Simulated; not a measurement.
# TlCoCl4, PBE with spin-orbit coupling: a self-consistent calculation at fixed positions

Program: an electronic-structure code (development build), plane waves with its own PAW datasets. The cell is a known structure type with other elements put in, at an estimated volume. It was generated, and needn't be a real material.

## Input

Lengths are in Å, energies in eV and positions fractional. Keys for the starting density, mixing and convergence are left out.

```yaml
crystal:
  lattice:
    - [4.34769577, 0.0, 0.0]
    - [0.0, 4.34769577, 0.0]
    - [0.0, 0.0, 7.64135102]
  atoms:
    - { symbol: Tl, position: [0.5, 0.5, 0.5] }
    - { symbol: Co, position: [0.0, 0.0, 0.0], spin: 3, spin_axis: [1.0, 0.0, 0.0] }
    - { symbol: Cl, position: [0.5, 0.0, 0.0] }
    - { symbol: Cl, position: [0.0, 0.5, 0.0] }
    - { symbol: Cl, position: [0.0, 0.0, 0.2737] }
    - { symbol: Cl, position: [0.0, 0.0, 0.7263] }
kpoints:
  mp_grid: { grid: [4, 4, 3], shift: [0.5, 0.5, 0.0] }
magnetization:
  noncollinear: true
  spin_orbit: true
scf:
  occupations: { method: fermi_dirac, width: 0.0158 }
hamiltonian:
  pseudopotentials: { kind: paw_fr }
  xc: pbe
basis:
  ecutwfc: 420
```

## Result

- Free energy: -20926.7969 eV per cell, -3487.7995 eV per atom (its zero depends on the PAW datasets)
- Energy extrapolated to zero smearing: -20926.7967 eV per cell
- Valence electrons: 58
- k-points at the start of the run: 8
- Spin: spinor wavefunctions
- Total spin moment of the cell: about (1.5, 0.0, 0.0) μB

Electrons near each atom are the smooth valence density's integral over a sphere (radii in Å: Tl 1.40, Co 1.39, Cl 1.28). The spheres may overlap, only waves up to 11 Å⁻¹ are summed, and the values aren't ionic charges. The spin moments are the program's own, under a smooth weight round each atom that overlaps its neighbours', so an atom can show some of a neighbour's spin and they needn't add up to the total.

| Atom | Electrons | Spin moment (x, y, z), μB |
|---|---|---|
| Tl 1 | 11.09 | 0.00, 0.00, 0.00 |
| Co 2 | 17.60 | 1.16, 0.00, 0.00 |
| Cl 3 | 6.36 | 0.16, 0.00, 0.00 |
| Cl 4 | 6.36 | 0.16, 0.00, 0.00 |
| Cl 5 | 6.30 | 0.00, 0.00, 0.00 |
| Cl 6 | 6.30 | 0.00, 0.00, 0.00 |

Long-wave Fourier components of the smooth valence density, as its integral over the cell times exp(-iG·r), in electrons:

| h k l | d, Å | Re | Im |
|---|---|---|---|
| 0 0 1 | 7.641 | 15.3 | 0.00 |
| 0 1 0 | 4.348 | 15.2 | 0.00 |
| 1 0 0 | 4.348 | 15.2 | 0.00 |
| 0 0 2 | 3.821 | 22.4 | 0.00 |
| 0 1 1 | 3.779 | 20.8 | 0.00 |
| 0 1 -1 | 3.779 | 20.8 | 0.00 |
| 1 0 1 | 3.779 | 20.8 | 0.00 |
| 1 0 -1 | 3.779 | 20.8 | 0.00 |
| 1 1 0 | 3.074 | 19.6 | 0.00 |
| 1 -1 0 | 3.074 | 19.6 | 0.00 |
| 0 1 2 | 2.870 | -0.81 | 0.00 |
| 0 1 -2 | 2.870 | -0.81 | 0.00 |
| 1 0 2 | 2.870 | -0.81 | 0.00 |
| 1 0 -2 | 2.870 | -0.81 | 0.00 |

This state isn't known to be the ground state.
